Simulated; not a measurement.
# Si2As2Ca3, PBE: a self-consistent calculation at fixed positions

Program: an electronic-structure code (development build), plane waves with its own PAW datasets. The cell is a known structure type with other elements put in, then strained and with its atoms displaced. It was generated, and needn't be a real material.

## Input

Lengths are in Å, energies in eV and positions fractional. Keys for the starting density, mixing and convergence are left out.

```yaml
crystal:
  lattice:
    - [0.028324, 0.022906, 4.673653]
    - [3.905873, -0.011592, 0.023892]
    - [1.911729, 9.236058, -2.279802]
  atoms:
    - { symbol: Si, position: [0.380369, 0.621991, 0.724676] }
    - { symbol: Si, position: [0.607681, 0.404473, 0.263258] }
    - { symbol: As, position: [0.46144, 0.063427, 0.876641] }
    - { symbol: As, position: [0.533157, 0.94849, 0.106239] }
    - { symbol: Ca, position: [0.969935, 0.477437, 0.984472] }
    - { symbol: Ca, position: [0.16856, 0.825376, 0.361031] }
    - { symbol: Ca, position: [0.818879, 0.241136, 0.627422] }
kpoints:
  mp_grid: { grid: [4, 5, 2], shift: [0.0, 0.0, 0.5] }
magnetization:
  spin_polarized: false
scf:
  occupations: { method: fermi_dirac }
  lower_state_search: "off"
hamiltonian:
  pseudopotentials: { kind: paw }
  xc: pbe
basis:
  ecutwfc: 420
```

## Result

- Free energy: -16436.1617 eV per cell, -2348.0231 eV per atom (its zero depends on the PAW datasets)
- Energy extrapolated to zero smearing: -16436.1049 eV per cell
- Valence electrons: 68
- k-points at the start of the run: 20
- Spin: not polarised

Electrons near each atom are the smooth valence density's integral over a sphere (radii in Å: Si 1.40, As 1.40, Ca 1.40). The spheres may overlap, only waves up to 11 Å⁻¹ are summed, and the values aren't ionic charges.

| Atom | Electrons |
|---|---|
| Si 1 | 3.32 |
| Si 2 | 3.27 |
| As 3 | 14.55 |
| As 4 | 14.52 |
| Ca 5 | 8.45 |
| Ca 6 | 8.40 |
| Ca 7 | 8.43 |

Long-wave Fourier components of the smooth valence density, as its integral over the cell times exp(-iG·r), in electrons:

| h k l | d, Å | Re | Im |
|---|---|---|---|
| 0 0 1 | 9.253 | 17.4 | 1.57 |
| 0 0 2 | 4.626 | 4.15 | 1.31 |
| 1 0 0 | 4.542 | -13.6 | 1.13 |
| 1 0 -1 | 4.521 | -11.7 | 1.50 |
| 0 1 0 | 3.826 | 15.4 | -2.26 |
| 0 1 1 | 3.817 | 20.2 | -2.41 |
| 1 0 1 | 3.743 | -17.0 | 0.17 |
| 1 0 -2 | 3.708 | -10.3 | 0.96 |
| 0 1 -1 | 3.309 | -4.33 | 1.18 |
| 0 1 2 | 3.291 | -4.82 | 0.29 |
| 0 0 3 | 3.084 | 4.32 | 0.92 |
| 1 1 0 | 3.015 | -12.4 | -3.37 |
| 1 -1 -1 | 2.979 | -12.7 | 2.74 |
| 1 0 2 | 2.915 | 17.0 | 3.42 |

This state isn't known to be the ground state.
